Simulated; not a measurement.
# Ni2Sn2Cl12, r2SCAN: a self-consistent calculation at fixed positions

Program: an electronic-structure code (development build), plane waves with its own PAW datasets. The cell is a slab in vacuum. It was generated, and needn't be a real material.

## Input

Lengths are in Å, energies in eV and positions fractional. Keys for the starting density, mixing and convergence are left out.

```yaml
crystal:
  lattice:
    - [6.670826, 0.0, 0.0]
    - [0.045195, 9.26776, 0.0]
    - [0.0, 0.0, 23.0281145]
  atoms:
    - { symbol: Ni, position: [0.41521, 0.117463, 0.47647017] }
    - { symbol: Ni, position: [0.904407, 0.653156, 0.62180653] }
    - { symbol: Sn, position: [0.415683, 0.624024, 0.47729119] }
    - { symbol: Sn, position: [0.911525, 0.151884, 0.62478704] }
    - { symbol: Cl, position: [0.812564, 0.009206, 0.4298357] }
    - { symbol: Cl, position: [0.305306, 0.55483, 0.57380587] }
    - { symbol: Cl, position: [0.218112, 0.20843, 0.36911402] }
    - { symbol: Cl, position: [0.717951, 0.735854, 0.51790262] }
    - { symbol: Cl, position: [0.213275, 0.833531, 0.48468696] }
    - { symbol: Cl, position: [0.706559, 0.367382, 0.63088598] }
    - { symbol: Cl, position: [0.519697, 0.674318, 0.38174363] }
    - { symbol: Cl, position: [0.008561, 0.215795, 0.52586805] }
    - { symbol: Cl, position: [0.113016, 0.487616, 0.43505322] }
    - { symbol: Cl, position: [0.597551, 0.02297, 0.58423519] }
    - { symbol: Cl, position: [0.621076, 0.389848, 0.46881977] }
    - { symbol: Cl, position: [0.111195, 0.929849, 0.61450544] }
kpoints:
  mp_grid: { grid: [3, 2, 1], shift: [0.0, 0.5, 0.0] }
magnetization:
  spin_polarized: false
scf:
  occupations: { method: gaussian, width: 0.0241 }
  lower_state_search: "off"
hamiltonian:
  pseudopotentials: { kind: paw }
  xc: r2scan
efield:
  axis: 3
  dipole_correction: true
basis:
  ecutwfc: 500
```

## Result

- Free energy: -36772.5668 eV per cell, -2298.2854 eV per atom (its zero depends on the PAW datasets)
- Energy extrapolated to zero smearing: -36772.5544 eV per cell
- Valence electrons: 148
- k-points at the start of the run: 3
- Spin: not polarised

Electrons near each atom are the smooth valence density's integral over a sphere (radii in Å: Ni 1.38, Sn 1.40, Cl 1.28). The spheres may overlap, only waves up to 11 Å⁻¹ are summed, and the values aren't ionic charges.

| Atom | Electrons |
|---|---|
| Ni 1 | 16.52 |
| Ni 2 | 16.64 |
| Sn 3 | 12.22 |
| Sn 4 | 12.10 |
| Cl 5 | 5.93 |
| Cl 6 | 6.20 |
| Cl 7 | 5.90 |
| Cl 8 | 6.16 |
| Cl 9 | 6.19 |
| Cl 10 | 6.16 |
| Cl 11 | 6.18 |
| Cl 12 | 6.15 |
| Cl 13 | 6.06 |
| Cl 14 | 6.14 |
| Cl 15 | 6.11 |
| Cl 16 | 6.15 |

Long-wave Fourier components of the smooth valence density, as its integral over the cell times exp(-iG·r), in electrons:

| h k l | d, Å | Re | Im |
|---|---|---|---|
| 0 0 1 | 23.028 | -126 | 18.0 |
| 0 0 2 | 11.514 | 72.5 | -22.8 |
| 0 1 0 | 9.268 | 0.75 | 0.54 |
| 0 1 1 | 8.598 | -3.86 | -0.67 |
| 0 1 -1 | 8.598 | 1.42 | -1.53 |
| 0 0 3 | 7.676 | -16.9 | 9.79 |
| 0 1 2 | 7.220 | 6.92 | 0.82 |
| 0 1 -2 | 7.220 | -2.25 | 2.72 |
| 1 0 0 | 6.671 | -0.94 | 1.40 |
| 1 0 1 | 6.407 | -10.7 | 22.6 |
| 1 0 -1 | 6.407 | 23.7 | -18.1 |
| 0 1 3 | 5.912 | -8.59 | 0.62 |
| 0 1 -3 | 5.912 | 1.73 | -2.24 |
| 1 0 2 | 5.772 | 4.54 | -40.5 |

This state isn't known to be the ground state.
